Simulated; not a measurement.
# GeRbI3, a composed functional: a self-consistent calculation at fixed positions

Program: an electronic-structure code (development build), plane waves with its own PAW datasets. The cell matches entry 1535399 of the Crystallography Open Database, at 1.006 times its volume per atom.

## Input

Lengths are in Å, energies in eV and positions fractional. Keys for the starting density, mixing and convergence are left out.

```yaml
crystal:
  lattice:
    - [6.006402, 0.0, 0.0]
    - [0.0, 6.006402, 0.0]
    - [0.0, 0.0, 6.006402]
  atoms:
    - { symbol: Ge, position: [0.0, 0.0, 0.0] }
    - { symbol: Rb, position: [0.5, 0.5, 0.5] }
    - { symbol: I, position: [0.5, 0.0, 0.0] }
    - { symbol: I, position: [0.0, 0.5, 0.0] }
    - { symbol: I, position: [0.0, 0.0, 0.5] }
kpoints:
  mp_grid: { grid: [3, 3, 3], shift: [0.0, 0.0, 0.0] }
magnetization:
  spin_polarized: false
scf:
  occupations: { method: fermi_dirac, width: 0.0129 }
  lower_state_search: "off"
hamiltonian:
  pseudopotentials: { kind: paw }
  xc: { exchange: { slater: 0.85, b88: 0.15 }, correlation: pbe }
basis:
  ecutwfc: 420
```

## Result

- Free energy: -29346.6550 eV per cell, -5869.3310 eV per atom (its zero depends on the PAW datasets)
- Energy extrapolated to zero smearing: -29346.6550 eV per cell
- Valence electrons: 74
- k-points at the start of the run: 4
- Spin: not polarised

Electrons near each atom are the smooth valence density's integral over a sphere (radii in Å: Ge 1.40, Rb 1.40, I 1.40). The spheres may overlap, only waves up to 11 Å⁻¹ are summed, and the values aren't ionic charges.

| Atom | Electrons |
|---|---|
| Ge 1 | 12.46 |
| Rb 2 | 7.41 |
| I 3 | 15.01 |
| I 4 | 15.01 |
| I 5 | 15.01 |

Long-wave Fourier components of the smooth valence density, as the integral over the cell of the density times exp(-iG·r), in electrons:

| h k l | d, Å | Re | Im |
|---|---|---|---|
| 0 0 1 | 6.006 | 20.0 | 0.00 |
| 0 1 0 | 6.006 | 20.0 | 0.00 |
| 1 0 0 | 6.006 | 20.0 | 0.00 |
| 0 1 1 | 4.247 | 4.06 | 0.00 |
| 0 1 -1 | 4.247 | 4.06 | 0.00 |
| 1 0 1 | 4.247 | 4.06 | 0.00 |
| 1 0 -1 | 4.247 | 4.06 | 0.00 |
| 1 1 0 | 4.247 | 4.06 | 0.00 |
| 1 -1 0 | 4.247 | 4.06 | 0.00 |
| 1 1 1 | 3.468 | -28.5 | 0.00 |
| 1 1 -1 | 3.468 | -28.5 | 0.00 |
| 1 -1 1 | 3.468 | -28.5 | 0.00 |
| 1 -1 -1 | 3.468 | -28.5 | 0.00 |
| 0 0 2 | 3.003 | 43.9 | 0.00 |

This state isn't known to be the ground state.
